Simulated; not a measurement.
# P4Cd2Si2, a composed functional: a self-consistent calculation at fixed positions

Program: an electronic-structure code (development build), plane waves with its own PAW datasets. The cell is a known structure type with other elements put in, then strained and with its atoms displaced. It was generated, and needn't be a real material.

## Input

Lengths are in Å, energies in eV and positions fractional. Keys for the starting density, mixing and convergence are left out.

```yaml
crystal:
  lattice:
    - [0.005664, 5.813906, 0.016624]
    - [5.773297, 0.005664, -0.015472]
    - [2.903132, 2.895118, -5.114952]
  atoms:
    - { symbol: P, position: [0.356549, 0.345231, 0.755006] }
    - { symbol: P, position: [0.592523, 0.139261, 0.243978] }
    - { symbol: P, position: [0.892395, 0.812487, 0.75791] }
    - { symbol: P, position: [0.153334, 0.64223, 0.24568] }
    - { symbol: Cd, position: [0.509598, 0.49279, 0.022611] }
    - { symbol: Cd, position: [0.230965, 0.723818, 0.501281] }
    - { symbol: Si, position: [0.993534, 0.028685, 0.961629] }
    - { symbol: Si, position: [0.751238, 0.216133, 0.531555] }
kpoints:
  mp_grid: { grid: [4, 4, 4], shift: [0.0, 0.0, 0.0] }
magnetization:
  spin_polarized: false
scf:
  occupations: { method: fermi_dirac }
  lower_state_search: "off"
hamiltonian:
  pseudopotentials: { kind: paw }
  xc: { exchange: rpw86, correlation: none }
basis:
  ecutwfc: 420
```

## Result

- Free energy: -20735.0487 eV per cell, -2591.8811 eV per atom (its zero depends on the PAW datasets)
- Energy extrapolated to zero smearing: -20735.0402 eV per cell
- Valence electrons: 68
- k-points at the start of the run: 36
- Spin: not polarised

Electrons near each atom are the smooth valence density's integral over a sphere (radii in Å: P 1.39, Cd 1.40, Si 1.40). The spheres may overlap, only waves up to 11 Å⁻¹ are summed, and the values aren't ionic charges.

| Atom | Electrons |
|---|---|
| P 1 | 4.70 |
| P 2 | 4.83 |
| P 3 | 4.94 |
| P 4 | 4.81 |
| Cd 5 | 19.37 |
| Cd 6 | 19.43 |
| Si 7 | 3.26 |
| Si 8 | 3.03 |

Long-wave Fourier components of the smooth valence density, as its integral over the cell times exp(-iG·r), in electrons:

| h k l | d, Å | Re | Im |
|---|---|---|---|
| 0 0 1 | 5.115 | 0.33 | -1.30 |
| 1 0 0 | 5.067 | -12.9 | -14.9 |
| 1 0 1 | 5.042 | -17.1 | 20.1 |
| 0 1 1 | 5.040 | -12.2 | -13.2 |
| 0 1 0 | 5.016 | -17.4 | 13.6 |
| 1 1 1 | 4.101 | 0.45 | -8.38 |
| 1 -1 0 | 4.093 | -0.28 | -2.36 |
| 1 -1 -1 | 3.208 | 29.9 | -8.22 |
| 1 1 0 | 3.200 | 29.0 | 11.9 |
| 1 1 2 | 3.199 | 30.0 | -8.40 |
| 1 -1 1 | 3.183 | 30.4 | 3.74 |
| 1 0 -1 | 2.949 | -13.7 | 10.2 |
| 0 1 2 | 2.943 | -14.0 | 15.4 |
| 1 0 2 | 2.934 | -9.75 | -6.47 |

This state isn't known to be the ground state.
